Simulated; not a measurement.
# P2Ni2Eu, HSE06: a self-consistent calculation at fixed positions

Program: an electronic-structure code (development build), plane waves with its own PAW datasets. The cell is strained, with displaced atoms. It was generated, and needn't be a real material.

## Input

Lengths are in Å, energies in eV and positions fractional. Keys for the starting density, mixing and convergence are left out.

```yaml
crystal:
  lattice:
    - [0.088319, 3.760042, 0.025654]
    - [3.954255, 0.088319, -0.074411]
    - [2.110748, 1.893337, -4.689967]
  atoms:
    - { symbol: P, position: [0.354588, 0.333434, 0.269294] }
    - { symbol: P, position: [0.599629, 0.642931, 0.740115] }
    - { symbol: Ni, position: [0.717184, 0.234056, 0.545387], spin: 2.0 }
    - { symbol: Ni, position: [0.217758, 0.768494, 0.502861], spin: 2.0 }
    - { symbol: Eu, position: [0.004285, 0.953647, 0.013796], spin: 7.0 }
kpoints:
  mp_grid: { grid: [3, 3, 2], shift: [0, 0, 0] }
magnetization:
  spin_polarized: true
scf:
  occupations: { method: cold, width: 0.037 }
hamiltonian:
  pseudopotentials: { kind: paw }
  xc: hse06
basis:
  ecutwfc: 420
```

## Result

The hybrid ran on the mesh above. Its free energy and density were then corrected to a 5×5×4 mesh, by adding the change that a PBE run showed between the two meshes.

- Free energy: -21960.0463 eV per cell, -4392.0093 eV per atom (its zero depends on the PAW datasets)
- Valence electrons: 63
- k-points at the start of the run: 10
- Spin: collinear
- Total spin moment of the cell: about 6.9 μB

Electrons near each atom are the smooth valence density's integral over a sphere (radii in Å: P 1.39, Ni 1.38, Eu 1.40). The spheres may overlap, only waves up to 11 Å⁻¹ are summed, and the values aren't ionic charges. The spin moments are the program's own, from other spheres that don't overlap.

| Atom | Electrons | Spin moment, μB |
|---|---|---|
| P 1 | 5.10 | -0.01 |
| P 2 | 5.27 | -0.01 |
| Ni 3 | 18.40 | -0.03 |
| Ni 4 | 18.50 | -0.03 |
| Eu 5 | 15.04 | 6.68 |

Long-wave Fourier components of the smooth valence density, as the integral over the cell of the density times exp(-iG·r), in electrons:

| h k l | d, Å | Re | Im |
|---|---|---|---|
| 0 0 1 | 4.663 | -18.8 | 3.65 |
| 0 1 1 | 3.688 | 8.05 | 2.06 |
| 0 1 0 | 3.587 | 11.3 | 3.02 |
| 1 0 0 | 3.503 | 7.67 | -0.81 |
| 1 0 1 | 3.467 | 4.19 | -1.80 |
| 1 1 1 | 2.787 | -14.6 | 1.01 |
| 1 -1 0 | 2.661 | -14.3 | -7.96 |
| 0 1 2 | 2.490 | 5.80 | 2.18 |
| 1 0 -1 | 2.413 | 12.2 | 1.86 |
| 1 1 2 | 2.409 | 31.5 | -1.88 |
| 0 1 -1 | 2.398 | 3.04 | 2.19 |
| 1 0 2 | 2.378 | 15.2 | -2.01 |
| 1 1 0 | 2.375 | 30.4 | 6.56 |
| 1 -1 -1 | 2.348 | 29.7 | 6.80 |

This state isn't known to be the ground state. The atoms' spin moments are those before the correction to the finer mesh.
